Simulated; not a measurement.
# Pb2Ti2O6, r2SCAN: a self-consistent calculation at fixed positions

Program: an electronic-structure code (development build), plane waves with its own PAW datasets. The cell matches entry 9011190 of the Crystallography Open Database, at 0.962 times its volume per atom.

## Input

Lengths are in Å, energies in eV and positions fractional. Keys for the starting density, mixing and convergence are left out.

```yaml
crystal:
  lattice:
    - [3.8448212, 3.8448212, 0.0]
    - [3.8448212, -3.8448212, 0.0]
    - [0.0, 0.0, 4.11726552]
  atoms:
    - { symbol: Pb, position: [0.0, 0.0, 0.0] }
    - { symbol: Pb, position: [0.5, 0.5, 0.0] }
    - { symbol: Ti, position: [0.0, 0.5, 0.54] }
    - { symbol: Ti, position: [0.5, 0.0, 0.54] }
    - { symbol: O, position: [0.0, 0.5, 0.118] }
    - { symbol: O, position: [0.5, 0.0, 0.118] }
    - { symbol: O, position: [0.25, 0.25, 0.621] }
    - { symbol: O, position: [0.75, 0.75, 0.621] }
    - { symbol: O, position: [0.25, 0.75, 0.621] }
    - { symbol: O, position: [0.75, 0.25, 0.621] }
kpoints:
  mp_grid: { grid: [4, 4, 5], shift: [0.0, 0.0, 0.5] }
magnetization:
  spin_polarized: true
scf:
  occupations: { method: fermi_dirac, width: 0.0673 }
hamiltonian:
  pseudopotentials: { kind: paw }
  xc: r2scan
basis:
  ecutwfc: 500
```

## Result

- Free energy: -32271.6390 eV per cell, -3227.1639 eV per atom (its zero depends on the PAW datasets)
- Energy extrapolated to zero smearing: -32271.6390 eV per cell
- Valence electrons: 88
- k-points at the start of the run: 18
- Spin: collinear, with every site's spin moment under 0.01 μB

Electrons near each atom are the smooth valence density's integral over a sphere (radii in Å: Pb 1.40, Ti 1.40, O 0.95). The spheres may overlap, only waves up to 11 Å⁻¹ are summed, and the values aren't ionic charges.

| Atom | Electrons |
|---|---|
| Pb 1 | 11.87 |
| Pb 2 | 11.87 |
| Ti 3 | 12.26 |
| Ti 4 | 12.26 |
| O 5 | 5.76 |
| O 6 | 5.76 |
| O 7 | 5.78 |
| O 8 | 5.78 |
| O 9 | 5.78 |
| O 10 | 5.78 |

Long-wave Fourier components of the smooth valence density, as its integral over the cell times exp(-iG·r), in electrons:

| h k l | d, Å | Re | Im |
|---|---|---|---|
| 0 0 1 | 4.117 | -5.19 | 11.5 |
| 1 1 0 | 3.845 | -8.65 | 0.00 |
| 1 -1 0 | 3.845 | -8.65 | 0.00 |
| 1 1 1 | 2.810 | 20.8 | 2.42 |
| 1 1 -1 | 2.810 | 20.8 | -2.42 |
| 1 -1 1 | 2.810 | 20.8 | 2.42 |
| 1 -1 -1 | 2.810 | 20.8 | -2.42 |
| 0 2 0 | 2.719 | 18.1 | 0.00 |
| 2 0 0 | 2.719 | 18.1 | 0.00 |
| 0 2 1 | 2.269 | 15.5 | -12.1 |
| 0 2 -1 | 2.269 | 15.5 | 12.1 |
| 2 0 1 | 2.269 | 15.5 | -12.1 |
| 2 0 -1 | 2.269 | 15.5 | 12.1 |
| 0 0 2 | 2.059 | 18.8 | -23.9 |

This state isn't known to be the ground state.
